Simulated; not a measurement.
# Bi4Pb2CdS9, r2SCAN: a self-consistent calculation at fixed positions

Program: an electronic-structure code (development build), plane waves with its own PAW datasets. The cell is strained, with displaced atoms. It was generated, and needn't be a real material.

## Input

Lengths are in Å, energies in eV and positions fractional. Keys for the starting density, mixing and convergence are left out.

```yaml
crystal:
  lattice:
    - [-0.069295, 4.073101, -0.039425]
    - [6.808587, -2.150194, 0.088989]
    - [2.517237, 0.101849, -15.194502]
  atoms:
    - { symbol: Bi, position: [0.754595, 0.496045, 0.870772] }
    - { symbol: Bi, position: [0.237741, 0.502507, 0.129073] }
    - { symbol: Bi, position: [0.344686, 0.697773, 0.560816] }
    - { symbol: Bi, position: [0.666856, 0.299569, 0.43357] }
    - { symbol: Pb, position: [0.051261, 0.085387, 0.684708] }
    - { symbol: Pb, position: [0.956097, 0.907846, 0.315265] }
    - { symbol: Cd, position: [0.012785, 0.993815, 0.008131] }
    - { symbol: S, position: [0.630608, 0.263294, 0.027862] }
    - { symbol: S, position: [0.357654, 0.72418, 0.966912] }
    - { symbol: S, position: [0.138325, 0.225987, 0.843699] }
    - { symbol: S, position: [0.875653, 0.782879, 0.155775] }
    - { symbol: S, position: [0.987166, 0.002133, 0.500355] }
    - { symbol: S, position: [0.692125, 0.405889, 0.618705] }
    - { symbol: S, position: [0.311513, 0.584703, 0.384576] }
    - { symbol: S, position: [0.410796, 0.814568, 0.727214] }
    - { symbol: S, position: [0.57797, 0.179325, 0.275099] }
kpoints:
  mp_grid: { grid: [5, 3, 2], shift: [0.5, 0.5, 0.0] }
magnetization:
  spin_polarized: false
scf:
  occupations: { method: fermi_dirac }
  lower_state_search: "off"
hamiltonian:
  pseudopotentials: { kind: paw }
  xc: r2scan
basis:
  ecutwfc: 500
```

## Result

- Free energy: -89913.9728 eV per cell, -5619.6233 eV per atom (its zero depends on the PAW datasets)
- Energy extrapolated to zero smearing: -89913.9720 eV per cell
- Valence electrons: 162
- k-points at the start of the run: 16
- Spin: not polarised

Electrons near each atom are the smooth valence density's integral over a sphere (radii in Å: Bi 1.40, Pb 1.40, Cd 1.40, S 1.32). The spheres may overlap, only waves up to 11 Å⁻¹ are summed, and the values aren't ionic charges.

| Atom | Electrons |
|---|---|
| Bi 1 | 12.54 |
| Bi 2 | 12.52 |
| Bi 3 | 12.57 |
| Bi 4 | 12.60 |
| Pb 5 | 11.92 |
| Pb 6 | 11.93 |
| Cd 7 | 18.59 |
| S 8 | 5.24 |
| S 9 | 5.22 |
| S 10 | 5.25 |
| S 11 | 5.30 |
| S 12 | 5.29 |
| S 13 | 5.21 |
| S 14 | 5.25 |
| S 15 | 5.25 |
| S 16 | 5.28 |

Long-wave Fourier components of the smooth valence density, as its integral over the cell times exp(-iG·r), in electrons:

| h k l | d, Å | Re | Im |
|---|---|---|---|
| 0 0 1 | 15.217 | 3.73 | -1.12 |
| 0 0 2 | 7.609 | 20.5 | -0.83 |
| 0 1 0 | 6.691 | 6.21 | 0.59 |
| 0 1 1 | 6.505 | 3.84 | -0.56 |
| 0 1 -1 | 5.805 | -2.66 | 1.58 |
| 0 1 2 | 5.458 | 9.55 | -1.75 |
| 0 0 3 | 5.072 | 15.1 | -2.95 |
| 0 1 -2 | 4.680 | -10.4 | 3.00 |
| 0 1 3 | 4.379 | 27.2 | -2.88 |
| 1 -1 0 | 3.935 | 16.9 | -1.88 |
| 1 0 0 | 3.856 | 18.4 | -1.54 |
| 1 -1 -1 | 3.835 | 15.3 | -2.44 |
| 0 0 4 | 3.804 | -3.32 | -2.79 |
| 1 0 1 | 3.794 | 17.6 | -3.16 |

This state isn't known to be the ground state.
